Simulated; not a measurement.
# ErP, r2SCAN: a self-consistent calculation at fixed positions

Program: an electronic-structure code (development build), plane waves with its own PAW datasets. The cell is a known structure type with other elements put in, then strained and with its atoms displaced. It was generated, and needn't be a real material.

## Input

Lengths are in Å, energies in eV and positions fractional. Keys for the starting density, mixing and convergence are left out.

```yaml
crystal:
  lattice:
    - [0.023231, 2.783517, 2.781805]
    - [2.719434, -0.054053, 2.859088]
    - [2.647376, 2.788742, 0.018006]
  atoms:
    - { symbol: Er, position: [0.039153, 0.992771, 0.973497] }
    - { symbol: P, position: [0.444627, 0.512731, 0.482349] }
kpoints:
  mp_grid: { grid: [6, 6, 6], shift: [0.5, 0.5, 0.5] }
magnetization:
  spin_polarized: false
scf:
  occupations: { method: fermi_dirac }
  lower_state_search: standard
hamiltonian:
  pseudopotentials: { kind: paw }
  xc: r2scan
basis:
  ecutwfc: 500
```

## Result

- Free energy: -12858.5575 eV per cell, -6429.2787 eV per atom (its zero depends on the PAW datasets)
- Energy extrapolated to zero smearing: -12858.3804 eV per cell
- Valence electrons: 27
- k-points at the start of the run: 108
- Spin: not polarised

Electrons near each atom are the smooth valence density's integral over a sphere (radii in Å: Er 1.40, P 1.39). The spheres may overlap, only waves up to 11 Å⁻¹ are summed, and the values aren't ionic charges.

| Atom | Electrons |
|---|---|
| Er 1 | 20.07 |
| P 2 | 4.74 |

Long-wave Fourier components of the smooth valence density, as the integral over the cell of the density times exp(-iG·r), in electrons:

| h k l | d, Å | Re | Im |
|---|---|---|---|
| 0 1 0 | 3.269 | 13.0 | 0.88 |
| 1 1 1 | 3.186 | 13.1 | -1.32 |
| 0 0 1 | 3.155 | 12.7 | 2.26 |
| 1 0 0 | 3.150 | 12.6 | -4.38 |
| 1 0 1 | 2.812 | 15.2 | -0.36 |
| 1 1 0 | 2.810 | 15.1 | -2.31 |
| 0 1 1 | 2.670 | 14.4 | 2.82 |
| 0 1 -1 | 2.009 | 10.5 | -1.29 |
| 1 2 1 | 1.970 | 10.2 | 0.17 |
| 2 1 1 | 1.968 | 9.80 | -2.59 |
| 1 -1 0 | 1.953 | 9.68 | -2.75 |
| 1 1 2 | 1.920 | 9.76 | 1.35 |
| 1 0 -1 | 1.903 | 8.95 | -3.81 |
| 1 2 0 | 1.716 | 8.36 | -1.26 |

This state isn't known to be the ground state. Spin polarisation was switched off, and a magnetic state may lie much lower.
